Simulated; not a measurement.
# TiS2Hf, HSE06: a self-consistent calculation at fixed positions

Program: an electronic-structure code (development build), plane waves with its own PAW datasets. The cell is a known structure type with other elements put in, then strained and with its atoms displaced. It was generated, and needn't be a real material.

## Input

Lengths are in Å, energies in eV and positions fractional. Keys for the starting density, mixing and convergence are left out.

```yaml
crystal:
  lattice:
    - [3.616225, 0.004046, -0.00451]
    - [-1.804609, 3.140092, -0.00998]
    - [-0.007542, -0.023624, 6.029764]
  atoms:
    - { symbol: Ti, position: [0.969472, 0.874197, 0.006377], spin: 1.0 }
    - { symbol: S, position: [0.340218, 0.705183, 0.257295] }
    - { symbol: S, position: [0.773943, 0.377413, 0.794406] }
    - { symbol: Hf, position: [0.0634, 0.012419, 0.488842] }
kpoints:
  mp_grid: { grid: [6, 6, 3], shift: [0, 0, 0] }
magnetization:
  spin_polarized: true
scf:
  occupations: { method: fermi_dirac }
hamiltonian:
  pseudopotentials: { kind: paw }
  xc: hse06
basis:
  ecutwfc: 420
```

## Result

- Free energy: -20029.1344 eV per cell, -5007.2836 eV per atom (its zero depends on the PAW datasets)
- Energy extrapolated to zero smearing: -20029.1073 eV per cell
- Valence electrons: 50
- k-points at the start of the run: 56
- Spin: collinear
- Total spin moment of the cell: about 1.6 μB

Electrons near each atom are the smooth valence density's integral over a sphere (radii in Å: Ti 1.40, S 1.32, Hf 1.40). The spheres may overlap, only waves up to 11 Å⁻¹ are summed, and the values aren't ionic charges. The spin moments are the program's own, from other spheres that don't overlap.

| Atom | Electrons | Spin moment, μB |
|---|---|---|
| Ti 1 | 11.46 | 0.81 |
| S 2 | 5.79 | 0.01 |
| S 3 | 5.76 | -0.01 |
| Hf 4 | 24.12 | 0.07 |

Long-wave Fourier components of the smooth valence density, as its integral over the cell times exp(-iG·r), in electrons:

| h k l | d, Å | Re | Im |
|---|---|---|---|
| 0 0 1 | 6.030 | -11.6 | -2.23 |
| 0 1 0 | 3.142 | 20.3 | 4.84 |
| 1 0 0 | 3.137 | 22.9 | -5.06 |
| 1 -1 0 | 3.131 | 19.1 | -9.58 |
| 0 0 2 | 3.015 | 19.6 | 3.61 |
| 0 1 -1 | 2.795 | -15.9 | 8.11 |
| 1 0 -1 | 2.790 | -3.69 | 8.25 |
| 1 -1 1 | 2.781 | -7.88 | -0.72 |
| 0 1 1 | 2.777 | -8.21 | 3.32 |
| 1 -1 -1 | 2.777 | -12.8 | 2.33 |
| 1 0 1 | 2.776 | -12.7 | 8.67 |
| 0 1 -2 | 2.184 | 17.1 | 1.35 |
| 1 0 -2 | 2.180 | 17.6 | -5.40 |
| 1 -1 2 | 2.174 | 19.0 | -6.58 |

This state isn't known to be the ground state. A hybrid can settle in a wrong state on a partly filled d or f shell, so these values are doubtful.
